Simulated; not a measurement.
# Ge8Hf4, r2SCAN: a self-consistent calculation at fixed positions

Program: an electronic-structure code (development build), plane waves with its own PAW datasets. The cell is a known structure type with other elements put in, at an estimated volume. It was generated, and needn't be a real material.

## Input

Lengths are in Å, energies in eV and positions fractional. Keys for the starting density, mixing and convergence are left out.

```yaml
crystal:
  lattice:
    - [0.0, 4.02138, 0.0]
    - [4.02138, 0.0, 0.0]
    - [2.01069, 2.01069, -12.645581]
  atoms:
    - { symbol: Ge, position: [0.25, 0.25, 0.5] }
    - { symbol: Ge, position: [0.0, 0.5, 0.0] }
    - { symbol: Ge, position: [0.5, 0.0, 0.0] }
    - { symbol: Ge, position: [0.75, 0.75, 0.5] }
    - { symbol: Ge, position: [0.414, 0.414, 0.172] }
    - { symbol: Ge, position: [0.164, 0.664, 0.672] }
    - { symbol: Ge, position: [0.336, 0.836, 0.328] }
    - { symbol: Ge, position: [0.586, 0.586, 0.828] }
    - { symbol: Hf, position: [0.074, 0.074, 0.852] }
    - { symbol: Hf, position: [0.824, 0.324, 0.352] }
    - { symbol: Hf, position: [0.676, 0.176, 0.648] }
    - { symbol: Hf, position: [0.926, 0.926, 0.148] }
kpoints:
  mp_grid: { grid: [5, 5, 2], shift: [0.5, 0.5, 0.5] }
magnetization:
  spin_polarized: false
scf:
  occupations: { method: fermi_dirac, width: 0.0237 }
  lower_state_search: "off"
hamiltonian:
  pseudopotentials: { kind: paw }
  xc: r2scan
basis:
  ecutwfc: 500
```

## Result

- Free energy: -97357.7736 eV per cell, -8113.1478 eV per atom (its zero depends on the PAW datasets)
- Energy extrapolated to zero smearing: -97357.7698 eV per cell
- Valence electrons: 216
- k-points at the start of the run: 15
- Spin: not polarised

Electrons near each atom are the smooth valence density's integral over a sphere (radii in Å: Ge 1.40, Hf 1.40). The spheres may overlap, only waves up to 11 Å⁻¹ are summed, and the values aren't ionic charges.

| Atom | Electrons |
|---|---|
| Ge 1 | 13.14 |
| Ge 2 | 13.14 |
| Ge 3 | 13.14 |
| Ge 4 | 13.14 |
| Ge 5 | 13.08 |
| Ge 6 | 13.08 |
| Ge 7 | 13.08 |
| Ge 8 | 13.08 |
| Hf 9 | 24.04 |
| Hf 10 | 24.04 |
| Hf 11 | 24.04 |
| Hf 12 | 24.04 |

Long-wave Fourier components of the smooth valence density, as the integral over the cell of the density times exp(-iG·r), in electrons:

| h k l | d, Å | Re | Im |
|---|---|---|---|
| 0 0 2 | 6.323 | -4.25 | 0.00 |
| 0 1 0 | 3.971 | 17.2 | -17.2 |
| 0 1 1 | 3.971 | 17.2 | 17.2 |
| 1 0 0 | 3.971 | 17.2 | 17.2 |
| 1 0 1 | 3.971 | 17.2 | -17.2 |
| 0 1 2 | 3.630 | 7.89 | -7.89 |
| 0 1 -1 | 3.630 | 7.89 | 7.89 |
| 1 0 2 | 3.630 | 7.89 | 7.89 |
| 1 0 -1 | 3.630 | 7.89 | -7.89 |
| 0 0 4 | 3.161 | -35.5 | 0.00 |
| 0 1 3 | 3.148 | -6.45 | -6.45 |
| 0 1 -2 | 3.148 | -6.44 | 6.44 |
| 1 0 3 | 3.148 | -6.45 | 6.45 |
| 1 0 -2 | 3.148 | -6.44 | -6.44 |

This state isn't known to be the ground state.
